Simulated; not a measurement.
# Pt2Si2Tm, PBE: a self-consistent calculation at fixed positions

Program: an electronic-structure code (development build), plane waves with its own PAW datasets. The cell is strained, with displaced atoms. It was generated, and needn't be a real material.

## Input

Lengths are in Å, energies in eV and positions fractional. Keys for the starting density, mixing and convergence are left out.

```yaml
crystal:
  lattice:
    - [0.132695, 4.08225, 0.042174]
    - [4.110396, 0.132695, 0.021708]
    - [2.095568, 2.057006, -4.912269]
  atoms:
    - { symbol: Pt, position: [0.764821, 0.243032, 0.532776] }
    - { symbol: Pt, position: [0.196477, 0.727385, 0.499882] }
    - { symbol: Si, position: [0.350331, 0.381339, 0.256294] }
    - { symbol: Si, position: [0.650332, 0.575184, 0.813637] }
    - { symbol: Tm, position: [0.014526, 0.989561, 0.017658] }
kpoints:
  mp_grid: { grid: [5, 5, 4], shift: [0.5, 0.5, 0.0] }
magnetization:
  spin_polarized: false
scf:
  occupations: { method: fermi_dirac, width: 0.0147 }
  lower_state_search: "off"
hamiltonian:
  pseudopotentials: { kind: paw }
  xc: pbe
basis:
  ecutwfc: 420
```

## Result

- Free energy: -39232.3978 eV per cell, -7846.4796 eV per atom (its zero depends on the PAW datasets)
- Energy extrapolated to zero smearing: -39232.3914 eV per cell
- Valence electrons: 67
- k-points at the start of the run: 51
- Spin: not polarised

Electrons near each atom are the smooth valence density's integral over a sphere (radii in Å: Pt 1.40, Si 1.40, Tm 1.40). The spheres may overlap, only waves up to 11 Å⁻¹ are summed, and the values aren't ionic charges.

| Atom | Electrons |
|---|---|
| Pt 1 | 17.32 |
| Pt 2 | 17.40 |
| Si 3 | 4.18 |
| Si 4 | 4.04 |
| Tm 5 | 20.94 |

Long-wave Fourier components of the smooth valence density, as its integral over the cell times exp(-iG·r), in electrons:

| h k l | d, Å | Re | Im |
|---|---|---|---|
| 0 0 1 | 4.943 | -8.92 | 0.64 |
| 0 1 0 | 3.803 | 13.5 | 0.64 |
| 1 0 0 | 3.795 | 21.1 | -0.94 |
| 0 1 1 | 3.777 | 19.1 | -0.63 |
| 1 0 1 | 3.741 | 6.05 | -3.00 |
| 1 1 1 | 2.990 | -2.32 | -4.62 |
| 1 -1 0 | 2.803 | -3.51 | -3.16 |
| 1 0 -1 | 2.588 | 13.2 | 0.00 |
| 1 1 0 | 2.583 | 31.8 | 3.46 |
| 0 1 -1 | 2.582 | 13.5 | 2.46 |
| 0 1 2 | 2.558 | 10.0 | -1.88 |
| 1 0 2 | 2.538 | 21.1 | -5.07 |
| 1 1 2 | 2.534 | 30.2 | -3.43 |
| 0 0 2 | 2.472 | 29.4 | -6.12 |

This state isn't known to be the ground state.
